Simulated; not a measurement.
# Tb3InGa, a composed functional: a self-consistent calculation at fixed positions

Program: an electronic-structure code (development build), plane waves with its own PAW datasets. The cell is a known structure type with other elements put in, at an estimated volume. It was generated, and needn't be a real material.

## Input

Lengths are in Å, energies in eV and positions fractional. Keys for the starting density, mixing and convergence are left out.

```yaml
crystal:
  lattice:
    - [4.996575, 0.0, 0.0]
    - [0.0, 4.996575, 0.0]
    - [0.0, 0.0, 4.996575]
  atoms:
    - { symbol: Tb, position: [0.5, 0.5, 0.0] }
    - { symbol: Tb, position: [0.0, 0.5, 0.5] }
    - { symbol: Tb, position: [0.5, 0.0, 0.5] }
    - { symbol: In, position: [0.0, 0.0, 0.0] }
    - { symbol: Ga, position: [0.5, 0.5, 0.5] }
kpoints:
  mp_grid: { grid: [4, 4, 4], shift: [0.0, 0.0, 0.0] }
magnetization:
  spin_polarized: false
scf:
  occupations: { method: fermi_dirac }
  lower_state_search: "off"
hamiltonian:
  pseudopotentials: { kind: paw }
  xc: { exchange: rpbe, correlation: vwn5 }
basis:
  ecutwfc: 420
```

## Result

- Free energy: -39560.8045 eV per cell, -7912.1609 eV per atom (its zero depends on the PAW datasets)
- Energy extrapolated to zero smearing: -39559.9798 eV per cell
- Valence electrons: 83
- k-points at the start of the run: 10
- Spin: not polarised

Electrons near each atom are the smooth valence density's integral over a sphere (radii in Å: Tb 1.40, In 1.40, Ga 1.40). The spheres may overlap, only waves up to 11 Å⁻¹ are summed, and the values aren't ionic charges.

| Atom | Electrons |
|---|---|
| Tb 1 | 17.13 |
| Tb 2 | 17.13 |
| Tb 3 | 17.13 |
| In 4 | 11.56 |
| Ga 5 | 13.09 |

Long-wave Fourier components of the smooth valence density, as its integral over the cell times exp(-iG·r), in electrons:

| h k l | d, Å | Re | Im |
|---|---|---|---|
| 0 0 1 | 4.997 | -16.3 | 0.00 |
| 0 1 0 | 4.997 | -16.3 | 0.00 |
| 1 0 0 | 4.997 | -16.3 | 0.00 |
| 0 1 1 | 3.533 | 5.70 | 0.00 |
| 0 1 -1 | 3.533 | 5.70 | 0.00 |
| 1 0 1 | 3.533 | 5.70 | 0.00 |
| 1 0 -1 | 3.533 | 5.70 | 0.00 |
| 1 1 0 | 3.533 | 5.70 | 0.00 |
| 1 -1 0 | 3.533 | 5.70 | 0.00 |
| 1 1 1 | 2.885 | 32.4 | 0.00 |
| 1 1 -1 | 2.885 | 32.4 | 0.00 |
| 1 -1 1 | 2.885 | 32.4 | 0.00 |
| 1 -1 -1 | 2.885 | 32.4 | 0.00 |
| 0 0 2 | 2.498 | 44.4 | 0.00 |

A later search on this cell and these settings reached a state 29 meV per atom lower, so the state above isn't the ground state.
